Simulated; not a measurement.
# Bi2CaC2O8, r2SCAN: a self-consistent calculation at fixed positions

Program: an electronic-structure code (development build), plane waves with its own PAW datasets. The cell is a slab in vacuum. It was generated, and needn't be a real material.

## Input

Lengths are in Å, energies in eV and positions fractional. Keys for the starting density, mixing and convergence are left out.

```yaml
crystal:
  lattice:
    - [11.380103, 0.0, 0.0]
    - [0.53326, 3.635633, 0.0]
    - [0.0, 0.0, 20.02512149]
  atoms:
    - { symbol: Bi, position: [0.622816, 0.682229, 0.42446684] }
    - { symbol: Bi, position: [0.415621, 0.302178, 0.54190566] }
    - { symbol: Ca, position: [0.039162, 0.489121, 0.57553316] }
    - { symbol: C, position: [0.192482, 0.920691, 0.46923985] }
    - { symbol: C, position: [0.843315, 0.076169, 0.49811885] }
    - { symbol: O, position: [0.497692, 0.270835, 0.44246077] }
    - { symbol: O, position: [0.544385, 0.739707, 0.52805474] }
    - { symbol: O, position: [0.13697, 0.637848, 0.47136695] }
    - { symbol: O, position: [0.138727, 0.217512, 0.47267282] }
    - { symbol: O, position: [0.898854, 0.341411, 0.49975708] }
    - { symbol: O, position: [0.893239, 0.765642, 0.49809468] }
    - { symbol: O, position: [0.313537, 0.835637, 0.45443778] }
    - { symbol: O, position: [0.726458, 0.147257, 0.51100834] }
kpoints:
  mp_grid: { grid: [2, 5, 1], shift: [0.0, 0.0, 0.0] }
magnetization:
  spin_polarized: false
scf:
  occupations: { method: fermi_dirac, width: 0.0443 }
  lower_state_search: "off"
hamiltonian:
  pseudopotentials: { kind: paw }
  xc: r2scan
efield:
  axis: 3
  dipole_correction: true
  amplitude: 0.274
basis:
  ecutwfc: 500
```

## Result

- Free energy: -31679.1615 eV per cell, -2436.8586 eV per atom (its zero depends on the PAW datasets)
- Energy extrapolated to zero smearing: -31679.1273 eV per cell
- Valence electrons: 96
- k-points at the start of the run: 6
- Spin: not polarised

Electrons near each atom are the smooth valence density's integral over a sphere (radii in Å: Bi 1.40, Ca 1.40, C 1.06, O 0.95). The spheres may overlap, only waves up to 11 Å⁻¹ are summed, and the values aren't ionic charges.

| Atom | Electrons |
|---|---|
| Bi 1 | 12.57 |
| Bi 2 | 12.56 |
| Ca 3 | 8.39 |
| C 4 | 6.07 |
| C 5 | 6.37 |
| O 6 | 5.59 |
| O 7 | 5.56 |
| O 8 | 6.02 |
| O 9 | 6.20 |
| O 10 | 6.13 |
| O 11 | 6.19 |
| O 12 | 5.75 |
| O 13 | 5.83 |

Long-wave Fourier components of the smooth valence density, as its integral over the cell times exp(-iG·r), in electrons:

| h k l | d, Å | Re | Im |
|---|---|---|---|
| 0 0 1 | 20.025 | -90.7 | -3.83 |
| 1 0 0 | 11.260 | -7.57 | 0.08 |
| 0 0 2 | 10.013 | 76.2 | 6.90 |
| 1 0 1 | 9.815 | 9.18 | 5.52 |
| 1 0 -1 | 9.815 | 3.78 | -5.45 |
| 1 0 2 | 7.482 | -7.35 | -8.85 |
| 1 0 -2 | 7.482 | 0.44 | 8.35 |
| 0 0 3 | 6.675 | -56.6 | -8.56 |
| 1 0 3 | 5.742 | 1.97 | 8.29 |
| 1 0 -3 | 5.742 | -3.68 | -7.88 |
| 2 0 0 | 5.630 | 11.8 | -5.25 |
| 2 0 1 | 5.420 | -17.0 | 8.41 |
| 2 0 -1 | 5.420 | -4.00 | -0.98 |
| 0 0 4 | 5.006 | 36.2 | 8.58 |

This state isn't known to be the ground state.
